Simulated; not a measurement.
# B3N6LiCa4, PBE: a self-consistent calculation at fixed positions

Program: an electronic-structure code (development build), plane waves with its own PAW datasets. The cell is a known structure type with other elements put in, at an estimated volume. It was generated, and needn't be a real material.

## Input

Lengths are in Å, energies in eV and positions fractional. Keys for the starting density, mixing and convergence are left out.

```yaml
crystal:
  lattice:
    - [-3.581541, 3.581541, 3.581541]
    - [3.581541, -3.581541, 3.581541]
    - [3.581541, 3.581541, -3.581541]
  atoms:
    - { symbol: B, position: [0.0, 0.5, 0.5] }
    - { symbol: B, position: [0.5, 0.0, 0.5] }
    - { symbol: B, position: [0.5, 0.5, 0.0] }
    - { symbol: "N", position: [0.0, 0.3179, 0.3179] }
    - { symbol: "N", position: [0.3179, 0.0, 0.3179] }
    - { symbol: "N", position: [0.0, 0.6821, 0.6821] }
    - { symbol: "N", position: [0.6821, 0.0, 0.6821] }
    - { symbol: "N", position: [0.3179, 0.3179, 0.0] }
    - { symbol: "N", position: [0.6821, 0.6821, 0.0] }
    - { symbol: Li, position: [0.0, 0.0, 0.0] }
    - { symbol: Ca, position: [0.5, 0.5, 0.5] }
    - { symbol: Ca, position: [0.5, 0.0, 0.0] }
    - { symbol: Ca, position: [0.0, 0.0, 0.5] }
    - { symbol: Ca, position: [0.0, 0.5, 0.0] }
kpoints:
  mp_grid: { grid: [4, 4, 4], shift: [0.0, 0.0, 0.0] }
magnetization:
  spin_polarized: false
scf:
  occupations: { method: fermi_dirac }
  lower_state_search: "off"
hamiltonian:
  pseudopotentials: { kind: paw }
  xc: pbe
basis:
  ecutwfc: 420
```

## Result

- Free energy: -10259.6882 eV per cell, -732.8349 eV per atom (its zero depends on the PAW datasets)
- Energy extrapolated to zero smearing: -10259.6882 eV per cell
- Valence electrons: 82
- k-points at the start of the run: 8
- Spin: not polarised

Electrons near each atom are the smooth valence density's integral over a sphere (radii in Å: B 1.15, N 1.02, Li 1.40, Ca 1.40). The spheres may overlap, only waves up to 11 Å⁻¹ are summed, and the values aren't ionic charges.

| Atom | Electrons |
|---|---|
| B 1 | 4.72 |
| B 2 | 4.72 |
| B 3 | 4.72 |
| N 4 | 5.14 |
| N 5 | 5.14 |
| N 6 | 5.14 |
| N 7 | 5.14 |
| N 8 | 5.14 |
| N 9 | 5.14 |
| Li 10 | 2.99 |
| Ca 11 | 8.48 |
| Ca 12 | 8.48 |
| Ca 13 | 8.48 |
| Ca 14 | 8.48 |

Long-wave Fourier components of the smooth valence density, as its integral over the cell times exp(-iG·r), in electrons:

| h k l | d, Å | Re | Im |
|---|---|---|---|
| 1 0 0 | 5.065 | 1.89 | 0.00 |
| 0 0 1 | 5.065 | 1.89 | 0.00 |
| 0 1 0 | 5.065 | 1.89 | 0.00 |
| 0 1 -1 | 5.065 | 1.89 | 0.00 |
| 1 0 -1 | 5.065 | 1.89 | 0.00 |
| 1 -1 0 | 5.065 | 1.89 | 0.00 |
| 1 1 -1 | 3.582 | -8.03 | 0.00 |
| 1 -1 1 | 3.582 | -8.03 | 0.00 |
| 1 -1 -1 | 3.582 | -8.03 | 0.00 |
| 1 0 1 | 2.924 | -9.81 | 0.00 |
| 1 1 0 | 2.924 | -9.81 | 0.00 |
| 2 0 -1 | 2.924 | -9.81 | 0.00 |
| 0 1 1 | 2.924 | -9.81 | 0.00 |
| 0 1 -2 | 2.924 | -9.81 | 0.00 |

This state isn't known to be the ground state.
